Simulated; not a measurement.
# GeCu2Se4Cd, PBEsol: a self-consistent calculation at fixed positions

Program: an electronic-structure code (development build), plane waves with its own PAW datasets. The cell is strained, with displaced atoms. It was generated, and needn't be a real material.

## Input

Lengths are in Å, energies in eV and positions fractional. Keys for the starting density, mixing and convergence are left out.

```yaml
crystal:
  lattice:
    - [-0.054614, 5.667071, 0.019821]
    - [5.633129, -0.054614, 0.081832]
    - [2.71058, 2.787172, -5.360903]
  atoms:
    - { symbol: Ge, position: [0.537303, 0.489756, 0.013405] }
    - { symbol: Cu, position: [0.252406, 0.726044, 0.522565] }
    - { symbol: Cu, position: [0.749065, 0.161385, 0.531226] }
    - { symbol: Se, position: [0.445473, 0.400765, 0.669362] }
    - { symbol: Se, position: [0.60652, 0.121127, 0.247317] }
    - { symbol: Se, position: [0.879094, 0.878686, 0.729437] }
    - { symbol: Se, position: [0.133865, 0.546013, 0.296897] }
    - { symbol: Cd, position: [0.945029, 0.019328, 0.986261] }
kpoints:
  mp_grid: { grid: [4, 4, 4], shift: [0.5, 0.5, 0.0] }
magnetization:
  spin_polarized: false
scf:
  occupations: { method: gaussian, width: 0.0165 }
  lower_state_search: "off"
hamiltonian:
  pseudopotentials: { kind: paw }
  xc: pbesol
basis:
  ecutwfc: 420
```

## Result

- Free energy: -47311.6109 eV per cell, -5913.9514 eV per atom (its zero depends on the PAW datasets)
- Energy extrapolated to zero smearing: -47311.6109 eV per cell
- Valence electrons: 136
- k-points at the start of the run: 32
- Spin: not polarised

Electrons near each atom are the smooth valence density's integral over a sphere (radii in Å: Ge 1.40, Cu 1.40, Se 1.40, Cd 1.40). The spheres may overlap, only waves up to 11 Å⁻¹ are summed, and the values aren't ionic charges.

| Atom | Electrons |
|---|---|
| Ge 1 | 13.10 |
| Cu 2 | 18.79 |
| Cu 3 | 19.18 |
| Se 4 | 15.08 |
| Se 5 | 15.47 |
| Se 6 | 15.70 |
| Se 7 | 15.05 |
| Cd 8 | 19.05 |

Long-wave Fourier components of the smooth valence density, as its integral over the cell times exp(-iG·r), in electrons:

| h k l | d, Å | Re | Im |
|---|---|---|---|
| 0 0 1 | 5.410 | -17.2 | 5.04 |
| 0 1 0 | 5.055 | 7.02 | -4.52 |
| 1 0 0 | 5.035 | -0.51 | 11.5 |
| 1 0 1 | 5.004 | -0.87 | 15.5 |
| 0 1 1 | 4.936 | -0.72 | 2.64 |
| 1 -1 0 | 4.033 | -3.85 | 17.0 |
| 1 1 1 | 3.956 | -5.99 | 0.39 |
| 1 -1 1 | 3.258 | 50.0 | 30.3 |
| 1 1 0 | 3.233 | 51.7 | 53.9 |
| 1 -1 -1 | 3.210 | 40.2 | -44.1 |
| 1 1 2 | 3.155 | 58.6 | -41.0 |
| 0 1 -1 | 3.078 | 11.0 | -8.77 |
| 1 0 -1 | 3.053 | 11.7 | 7.99 |
| 1 0 2 | 3.032 | 8.00 | 15.8 |

This state isn't known to be the ground state.
